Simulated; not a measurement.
# BiLi, PBE: a self-consistent calculation at fixed positions

Program: an electronic-structure code (development build), plane waves with its own PAW datasets. The cell is a known structure type with other elements put in, then strained and with its atoms displaced. It was generated, and needn't be a real material.

## Input

Lengths are in Å, energies in eV and positions fractional. Keys for the starting density, mixing and convergence are left out.

```yaml
crystal:
  lattice:
    - [3.513721, 0.044245, 0.013691]
    - [0.044245, 3.497753, -0.005283]
    - [0.013691, -0.005283, 3.519981]
  atoms:
    - { symbol: Bi, position: [0.541031, 0.464242, 0.506712] }
    - { symbol: Li, position: [0.996091, 0.006037, 0.998884] }
kpoints:
  mp_grid: { grid: [5, 5, 5], shift: [0.0, 0.5, 0.0] }
magnetization:
  spin_polarized: false
scf:
  occupations: { method: fermi_dirac }
  lower_state_search: "off"
hamiltonian:
  pseudopotentials: { kind: paw }
  xc: pbe
basis:
  ecutwfc: 420
```

## Result

- Free energy: -12601.9061 eV per cell, -6300.9531 eV per atom (its zero depends on the PAW datasets)
- Energy extrapolated to zero smearing: -12601.8995 eV per cell
- Valence electrons: 18
- k-points at the start of the run: 63
- Spin: not polarised

Electrons near each atom are the smooth valence density's integral over a sphere (radii in Å: Bi 1.40, Li 1.40). The spheres may overlap, only waves up to 11 Å⁻¹ are summed, and the values aren't ionic charges.

| Atom | Electrons |
|---|---|
| Bi 1 | 12.87 |
| Li 2 | 2.70 |

Long-wave Fourier components of the smooth valence density, as its integral over the cell times exp(-iG·r), in electrons:

| h k l | d, Å | Re | Im |
|---|---|---|---|
| 0 0 1 | 3.520 | -7.20 | 0.40 |
| 1 0 0 | 3.513 | -6.89 | 2.41 |
| 0 1 0 | 3.497 | -6.97 | -2.14 |
| 1 1 0 | 2.510 | 7.97 | -0.23 |
| 1 0 1 | 2.496 | 7.62 | -1.78 |
| 0 1 -1 | 2.485 | 7.64 | 1.55 |
| 0 1 1 | 2.477 | 7.72 | 1.06 |
| 1 0 -1 | 2.477 | 7.68 | -1.28 |
| 1 -1 0 | 2.448 | 7.00 | -2.70 |
| 1 1 1 | 2.047 | -3.03 | 0.33 |
| 1 1 -1 | 2.041 | -3.02 | -0.07 |
| 1 -1 1 | 2.017 | -2.34 | 2.31 |
| 1 -1 -1 | 2.002 | -2.46 | 1.93 |
| 0 0 2 | 1.760 | 4.72 | -0.26 |

This state isn't known to be the ground state.
